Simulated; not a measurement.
# GeCaO4Li2, a composed functional: a self-consistent calculation at fixed positions

Program: an electronic-structure code (development build), plane waves with its own PAW datasets. The cell is a known structure type with other elements put in, at an estimated volume. It was generated, and needn't be a real material.

## Input

Lengths are in Å, energies in eV and positions fractional. Keys for the starting density, mixing and convergence are left out.

```yaml
crystal:
  lattice:
    - [-2.519433, 2.519433, 3.237773]
    - [2.519433, -2.519433, 3.237773]
    - [2.519433, 2.519433, -3.237773]
  atoms:
    - { symbol: Ge, position: [0.0, 0.0, 0.0] }
    - { symbol: Ca, position: [0.5, 0.5, 0.0] }
    - { symbol: O, position: [0.331, 0.331, 0.378] }
    - { symbol: O, position: [0.669, 0.047, 0.0] }
    - { symbol: O, position: [0.953, 0.953, 0.622] }
    - { symbol: O, position: [0.047, 0.669, 0.0] }
    - { symbol: Li, position: [0.75, 0.25, 0.5] }
    - { symbol: Li, position: [0.25, 0.75, 0.5] }
kpoints:
  mp_grid: { grid: [5, 5, 5], shift: [0.0, 0.0, 0.0] }
magnetization:
  spin_polarized: false
scf:
  occupations: { method: fermi_dirac, width: 0.017 }
  lower_state_search: "off"
hamiltonian:
  pseudopotentials: { kind: paw }
  xc: { exchange: rpbe, correlation: lda }
total_charge: 2
basis:
  ecutwfc: 420
```

## Result

- Free energy: -8920.9817 eV per cell, -1115.1227 eV per atom (its zero depends on the PAW datasets)
- Energy extrapolated to zero smearing: -8920.9753 eV per cell
- Valence electrons: 52
- k-points at the start of the run: 18
- Spin: not polarised

Electrons near each atom are the smooth valence density's integral over a sphere (radii in Å: Ge 1.40, Ca 1.40, O 0.95, Li 1.40). The spheres may overlap, only waves up to 11 Å⁻¹ are summed, and the values aren't ionic charges.

| Atom | Electrons |
|---|---|
| Ge 1 | 16.66 |
| Ca 2 | 8.37 |
| O 3 | 5.75 |
| O 4 | 5.75 |
| O 5 | 5.75 |
| O 6 | 5.75 |
| Li 7 | 3.50 |
| Li 8 | 3.50 |

Long-wave Fourier components of the smooth valence density, as its integral over the cell times exp(-iG·r), in electrons:

| h k l | d, Å | Re | Im |
|---|---|---|---|
| 0 1 0 | 3.977 | 8.77 | 0.00 |
| 0 1 -1 | 3.977 | 8.77 | 0.00 |
| 1 0 0 | 3.977 | 8.77 | 0.00 |
| 1 0 -1 | 3.977 | 8.77 | 0.00 |
| 0 0 1 | 3.563 | 15.4 | 0.00 |
| 1 -1 0 | 3.563 | 15.4 | 0.00 |
| 1 1 -1 | 3.238 | 7.89 | 0.00 |
| 1 -1 1 | 2.519 | 5.49 | 0.00 |
| 1 -1 -1 | 2.519 | 5.49 | 0.00 |
| 0 2 -1 | 2.396 | 15.9 | -12.8 |
| 1 1 0 | 2.396 | 15.9 | 12.8 |
| 1 1 -2 | 2.396 | 15.9 | 12.8 |
| 2 0 -1 | 2.396 | 15.9 | -12.8 |
| 0 1 1 | 2.128 | 1.55 | 6.61 |

This state isn't known to be the ground state.
